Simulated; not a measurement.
# Ti2O4, r2SCAN: a self-consistent calculation at fixed positions

Program: an electronic-structure code (development build), plane waves with its own PAW datasets. The cell matches entry 1530151 of the Crystallography Open Database, at 1.000 times its volume per atom.

## Input

Lengths are in Å, energies in eV and positions fractional. Keys for the starting density, mixing and convergence are left out.

```yaml
crystal:
  lattice:
    - [-1.89, 1.89, 4.755]
    - [1.89, -1.89, 4.755]
    - [1.89, 1.89, -4.755]
  atoms:
    - { symbol: Ti, position: [0.0, 0.0, 0.0] }
    - { symbol: Ti, position: [0.75, 0.25, 0.5] }
    - { symbol: O, position: [0.1775, 0.1775, 0.0] }
    - { symbol: O, position: [0.9275, 0.4275, 0.5] }
    - { symbol: O, position: [0.5725, 0.0725, 0.5] }
    - { symbol: O, position: [0.8225, 0.8225, 0.0] }
kpoints:
  mp_grid: { grid: [5, 5, 7], shift: [0.5, 0.5, 0.0] }
magnetization:
  spin_polarized: false
scf:
  occupations: { method: fermi_dirac }
  lower_state_search: "off"
hamiltonian:
  pseudopotentials: { kind: paw }
  xc: r2scan
basis:
  ecutwfc: 500
```

## Result

- Free energy: -7287.9943 eV per cell, -1214.6657 eV per atom (its zero depends on the PAW datasets)
- Energy extrapolated to zero smearing: -7287.9943 eV per cell
- Valence electrons: 48
- k-points at the start of the run: 54
- Spin: not polarised

Electrons near each atom are the smooth valence density's integral over a sphere (radii in Å: Ti 1.40, O 0.95). The spheres may overlap, only waves up to 11 Å⁻¹ are summed, and the values aren't ionic charges.

| Atom | Electrons |
|---|---|
| Ti 1 | 13.00 |
| Ti 2 | 13.00 |
| O 3 | 5.94 |
| O 4 | 5.94 |
| O 5 | 5.94 |
| O 6 | 5.94 |

Long-wave Fourier components of the smooth valence density, as its integral over the cell times exp(-iG·r), in electrons:

| h k l | d, Å | Re | Im |
|---|---|---|---|
| 1 0 -1 | 3.513 | 12.3 | -12.3 |
| 0 1 0 | 3.513 | 12.3 | -12.3 |
| 0 1 -1 | 3.513 | 12.3 | 12.3 |
| 1 0 0 | 3.513 | 12.3 | 12.3 |
| 2 1 -2 | 2.429 | -1.66 | -1.66 |
| 1 2 -2 | 2.429 | -1.66 | 1.66 |
| 1 2 -1 | 2.429 | -1.66 | -1.66 |
| 2 1 -1 | 2.429 | -1.66 | 1.66 |
| 2 2 -2 | 2.377 | 7.75 | 0.00 |
| 2 0 -1 | 2.330 | 2.41 | 0.00 |
| 0 2 -1 | 2.330 | 2.41 | 0.00 |
| 1 1 0 | 2.330 | 2.41 | 0.00 |
| 1 1 -2 | 2.330 | 2.41 | 0.00 |
| 1 -1 1 | 1.890 | 20.6 | 0.00 |

This state isn't known to be the ground state.
